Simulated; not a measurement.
# Ga3Ho, a composed functional: a self-consistent calculation at fixed positions

Program: an electronic-structure code (development build), plane waves with its own PAW datasets. The cell is a crystal's, with a point defect. It was generated, and needn't be a real material.

## Input

Lengths are in Å, energies in eV and positions fractional. Keys for the starting density, mixing and convergence are left out.

```yaml
crystal:
  lattice:
    - [4.220752, -0.031087, 0.053889]
    - [-0.031087, 4.24707, -0.036726]
    - [0.053889, -0.036726, 4.247866]
  atoms:
    - { symbol: Ga, position: [0.948506, 0.978065, 0.971066] }
    - { symbol: Ga, position: [0.02141, 0.509542, 0.58328] }
    - { symbol: Ho, position: [0.480816, 0.08512, 0.523511] }
    - { symbol: Ga, position: [0.519355, 0.42907, 0.989585] }
kpoints:
  mp_grid: { grid: [4, 4, 4], shift: [0.0, 0.5, 0.5] }
magnetization:
  spin_polarized: false
scf:
  occupations: { method: gaussian, width: 0.0282 }
  lower_state_search: standard
hamiltonian:
  pseudopotentials: { kind: paw }
  xc: { exchange: r2scan, correlation: pbe }
basis:
  ecutwfc: 500
```

## Result

- Free energy: -22695.3017 eV per cell, -5673.8254 eV per atom (its zero depends on the PAW datasets)
- Energy extrapolated to zero smearing: -22695.2966 eV per cell
- Valence electrons: 60
- k-points at the start of the run: 32
- Spin: not polarised

Electrons near each atom are the smooth valence density's integral over a sphere (radii in Å: Ga 1.40, Ho 1.40). The spheres may overlap, only waves up to 11 Å⁻¹ are summed, and the values aren't ionic charges.

| Atom | Electrons |
|---|---|
| Ga 1 | 12.09 |
| Ga 2 | 12.13 |
| Ho 3 | 19.18 |
| Ga 4 | 12.24 |

Long-wave Fourier components of the smooth valence density, as its integral over the cell times exp(-iG·r), in electrons:

| h k l | d, Å | Re | Im |
|---|---|---|---|
| 0 0 1 | 4.246 | -4.43 | 10.4 |
| 0 1 0 | 4.246 | 4.43 | -10.9 |
| 1 0 0 | 4.219 | -6.25 | 1.23 |
| 1 0 1 | 3.032 | 5.22 | 10.2 |
| 0 1 -1 | 3.029 | -3.73 | 5.43 |
| 1 -1 0 | 3.015 | -3.12 | -10.8 |
| 0 1 1 | 2.977 | -2.06 | 1.93 |
| 1 1 0 | 2.972 | -4.43 | 14.2 |
| 1 0 -1 | 2.956 | 4.58 | 3.10 |
| 1 -1 1 | 2.494 | 31.6 | 0.10 |
| 1 1 1 | 2.442 | 29.4 | -3.48 |
| 1 1 -1 | 2.428 | 33.9 | 3.81 |
| 1 -1 -1 | 2.424 | 29.3 | 6.90 |
| 0 0 2 | 2.123 | 27.0 | -5.69 |

This state isn't known to be the ground state.
